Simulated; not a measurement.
# Ge4LiFe6, PBEsol +U: a self-consistent calculation at fixed positions

Program: an electronic-structure code (development build), plane waves with its own PAW datasets. The cell is strained, with displaced atoms. It was generated, and needn't be a real material.

## Input

Lengths are in Å, energies in eV and positions fractional. Keys for the starting density, mixing and convergence are left out.

```yaml
crystal:
  lattice:
    - [4.961221, -0.149985, -0.060453]
    - [-2.610501, 4.48347, 0.002737]
    - [0.008066, -2.980214, 6.480891]
  atoms:
    - { symbol: Ge, position: [0.317633, 0.645651, 0.001301] }
    - { symbol: Ge, position: [0.657042, 0.321723, 0.996239] }
    - { symbol: Li, position: [0.047912, 0.0396, 0.008858] }
    - { symbol: Fe, position: [0.601861, 0.710937, 0.316495] }
    - { symbol: Fe, position: [0.593156, 0.233399, 0.342377] }
    - { symbol: Fe, position: [0.102995, 0.682832, 0.299507] }
    - { symbol: Fe, position: [0.386757, 0.301044, 0.699159] }
    - { symbol: Fe, position: [0.876344, 0.308843, 0.689575] }
    - { symbol: Fe, position: [0.384347, 0.761961, 0.661639] }
    - { symbol: Ge, position: [0.107185, 0.257151, 0.382835] }
    - { symbol: Ge, position: [0.846813, 0.739045, 0.62545] }
kpoints:
  mp_grid: { grid: [5, 5, 3], shift: [0.0, 0.5, 0.0] }
magnetization:
  spin_polarized: false
scf:
  occupations: { method: fermi_dirac }
  lower_state_search: "off"
hamiltonian:
  pseudopotentials: { kind: paw }
  xc: pbesol
  hubbard: { projectors: atomic, sites: [{ species: Fe, l: d, u_eff: 1.83 }] }
basis:
  ecutwfc: 420
```

## Result

- Free energy: -43899.8963 eV per cell, -3990.8997 eV per atom (its zero depends on the PAW datasets)
- Energy extrapolated to zero smearing: -43899.5823 eV per cell
- Valence electrons: 155
- k-points at the start of the run: 38
- Spin: not polarised

Electrons near each atom are the smooth valence density's integral over a sphere (radii in Å: Ge 1.40, Li 1.40, Fe 1.40). The spheres may overlap, only waves up to 11 Å⁻¹ are summed, and the values aren't ionic charges.

| Atom | Electrons |
|---|---|
| Ge 1 | 13.21 |
| Ge 2 | 13.19 |
| Li 3 | 2.93 |
| Fe 4 | 16.11 |
| Fe 5 | 16.10 |
| Fe 6 | 16.08 |
| Fe 7 | 16.12 |
| Fe 8 | 16.14 |
| Fe 9 | 16.14 |
| Ge 10 | 13.46 |
| Ge 11 | 13.45 |

Eigenvalues of the Hubbard occupation matrices (for one spin):

- Fe 4 3d: 0.68 0.72 0.76 0.79 0.81
- Fe 5 3d: 0.66 0.73 0.75 0.78 0.83
- Fe 6 3d: 0.66 0.74 0.77 0.78 0.80
- Fe 7 3d: 0.69 0.71 0.75 0.79 0.82
- Fe 8 3d: 0.67 0.74 0.77 0.77 0.79
- Fe 9 3d: 0.66 0.74 0.75 0.78 0.83

Long-wave Fourier components of the smooth valence density, as its integral over the cell times exp(-iG·r), in electrons:

| h k l | d, Å | Re | Im |
|---|---|---|---|
| 0 0 1 | 6.461 | -27.0 | 0.91 |
| 1 -1 0 | 4.335 | -13.7 | 1.89 |
| 0 1 -1 | 4.306 | -13.4 | -0.47 |
| 1 0 0 | 4.091 | -15.2 | -0.24 |
| 1 -1 1 | 4.007 | -11.8 | -0.43 |
| 0 1 0 | 3.987 | -25.9 | -1.71 |
| 1 0 -1 | 3.902 | -8.77 | -1.80 |
| 1 -1 -1 | 3.296 | -7.08 | -3.68 |
| 0 1 -2 | 3.281 | -10.3 | -3.12 |
| 0 0 2 | 3.230 | -23.2 | 0.77 |
| 1 0 1 | 3.136 | -5.56 | -4.95 |
| 1 -1 2 | 2.896 | 0.87 | 2.29 |
| 1 0 -2 | 2.892 | -0.13 | 1.54 |
| 0 1 1 | 2.890 | 4.62 | -2.08 |

This state isn't known to be the ground state.
